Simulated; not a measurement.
# Ru4Tb2, a composed functional: a self-consistent calculation at fixed positions

Program: an electronic-structure code (development build), plane waves with its own PAW datasets. The cell is a known structure type with other elements put in, at an estimated volume. It was generated, and needn't be a real material.

## Input

Lengths are in Å, energies in eV and positions fractional. Keys for the starting density, mixing and convergence are left out.

```yaml
crystal:
  lattice:
    - [0.0, 3.75486, 3.75486]
    - [3.75486, 0.0, 3.75486]
    - [3.75486, 3.75486, 0.0]
  atoms:
    - { symbol: Ru, position: [0.625, 0.625, 0.625] }
    - { symbol: Ru, position: [0.125, 0.625, 0.625] }
    - { symbol: Ru, position: [0.625, 0.625, 0.125] }
    - { symbol: Ru, position: [0.625, 0.125, 0.625] }
    - { symbol: Tb, position: [0.0, 0.0, 0.0] }
    - { symbol: Tb, position: [0.25, 0.25, 0.25] }
kpoints:
  mp_grid: { grid: [3, 3, 3], shift: [0, 0, 0] }
magnetization:
  spin_polarized: false
scf:
  occupations: { method: fermi_dirac, width: 0.1195 }
hamiltonian:
  pseudopotentials: { kind: paw }
  xc:
    exchange: hjs_pbesol
    correlation: pbesol
    exx: { coeff: 0.248, omega: 0.173 }
basis:
  ecutwfc: 420
```

## Result

The hybrid ran on the mesh above. Its free energy and density were then corrected to a 4×4×4 mesh, by adding the change that a PBEsol run showed between the two meshes.

- Free energy: -43060.2037 eV per cell, -7176.7006 eV per atom (its zero depends on the PAW datasets)
- Valence electrons: 102
- Spin: not polarised

Electrons near each atom are the smooth valence density's integral over a sphere (radii in Å: Ru 1.40, Tb 1.40). The spheres may overlap, only waves up to 11 Å⁻¹ are summed, and the values aren't ionic charges.

| Atom | Electrons |
|---|---|
| Ru 1 | 15.30 |
| Ru 2 | 15.30 |
| Ru 3 | 15.30 |
| Ru 4 | 15.30 |
| Tb 5 | 16.82 |
| Tb 6 | 16.82 |

Long-wave Fourier components of the smooth valence density, as the integral over the cell of the density times exp(-iG·r), in electrons:

| h k l | d, Å | Re | Im |
|---|---|---|---|
| 0 1 0 | 4.336 | -3.10 | 3.10 |
| 1 0 0 | 4.336 | -3.10 | 3.10 |
| 1 1 1 | 4.336 | -3.10 | -3.10 |
| 0 0 1 | 4.336 | -3.10 | 3.10 |
| 1 1 2 | 2.655 | 20.6 | 0.00 |
| 1 -1 0 | 2.655 | 20.6 | 0.00 |
| 0 1 -1 | 2.655 | 20.6 | 0.00 |
| 1 0 -1 | 2.655 | 20.6 | 0.00 |
| 1 2 1 | 2.655 | 20.6 | 0.00 |
| 2 1 1 | 2.655 | 20.6 | 0.00 |
| 0 1 2 | 2.264 | 18.7 | 18.7 |
| 0 2 1 | 2.264 | 18.7 | 18.7 |
| 1 0 2 | 2.264 | 18.7 | 18.7 |
| 1 2 2 | 2.264 | 18.7 | -18.7 |

This state isn't known to be the ground state. Spin polarisation was switched off, and a magnetic state may lie much lower.
